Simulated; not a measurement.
# Si4Ir4Eu2, PBE: a self-consistent calculation at fixed positions

Program: an electronic-structure code (development build), plane waves with its own PAW datasets. The cell is a known structure type with other elements put in, then strained and with its atoms displaced. It was generated, and needn't be a real material.

## Input

Lengths are in Å, energies in eV and positions fractional. Keys for the starting density, mixing and convergence are left out.

```yaml
crystal:
  lattice:
    - [0.079026, 4.872052, 3.168053]
    - [-0.121324, -4.978531, 3.333472]
    - [5.704331, 0.167664, -3.288293]
  atoms:
    - { symbol: Si, position: [0.704918, 0.79723, 0.248239] }
    - { symbol: Si, position: [0.044562, 0.443709, 0.245042] }
    - { symbol: Si, position: [0.304024, 0.198238, 0.744784] }
    - { symbol: Si, position: [0.955107, 0.546391, 0.756821] }
    - { symbol: Ir, position: [0.751132, 0.502062, 0.989889] }
    - { symbol: Ir, position: [0.001158, 0.747323, 0.506073] }
    - { symbol: Ir, position: [0.255712, 0.498756, 0.997951] }
    - { symbol: Ir, position: [0.988198, 0.239651, 0.486119] }
    - { symbol: Eu, position: [0.383492, 0.126851, 0.249665] }
    - { symbol: Eu, position: [0.629038, 0.866219, 0.739296] }
kpoints:
  mp_grid: { grid: [4, 4, 3], shift: [0.0, 0.5, 0.0] }
magnetization:
  spin_polarized: false
scf:
  occupations: { method: fermi_dirac }
  lower_state_search: "off"
hamiltonian:
  pseudopotentials: { kind: paw }
  xc: pbe
basis:
  ecutwfc: 420
```

## Result

- Free energy: -67810.9215 eV per cell, -6781.0921 eV per atom (its zero depends on the PAW datasets)
- Energy extrapolated to zero smearing: -67810.0114 eV per cell
- Valence electrons: 118
- k-points at the start of the run: 24
- Spin: not polarised

Electrons near each atom are the smooth valence density's integral over a sphere (radii in Å: Si 1.40, Ir 1.40, Eu 1.40). The spheres may overlap, only waves up to 11 Å⁻¹ are summed, and the values aren't ionic charges.

| Atom | Electrons |
|---|---|
| Si 1 | 4.62 |
| Si 2 | 4.39 |
| Si 3 | 4.48 |
| Si 4 | 4.62 |
| Ir 5 | 16.61 |
| Ir 6 | 16.49 |
| Ir 7 | 16.56 |
| Ir 8 | 16.51 |
| Eu 9 | 14.70 |
| Eu 10 | 14.70 |

Long-wave Fourier components of the smooth valence density, as its integral over the cell times exp(-iG·r), in electrons:

| h k l | d, Å | Re | Im |
|---|---|---|---|
| 0 0 1 | 5.679 | -0.75 | 0.37 |
| 0 1 -1 | 5.020 | -11.2 | 1.01 |
| 1 -1 0 | 4.920 | 0.69 | -0.09 |
| 0 1 0 | 4.892 | -12.0 | 0.38 |
| 1 0 0 | 4.857 | 11.4 | 1.73 |
| 1 0 -1 | 4.813 | -11.3 | -1.43 |
| 1 -1 1 | 3.795 | -15.7 | 0.54 |
| 1 -1 -1 | 3.647 | 17.1 | -1.93 |
| 1 1 -1 | 3.249 | -0.79 | 0.04 |
| 0 1 -2 | 3.169 | -36.1 | 2.53 |
| 1 0 1 | 3.107 | -33.0 | -1.16 |
| 0 1 1 | 3.073 | -35.6 | -1.63 |
| 1 0 -2 | 3.072 | 32.8 | -1.93 |
| 1 -2 1 | 2.901 | 2.60 | 0.29 |

This state isn't known to be the ground state.
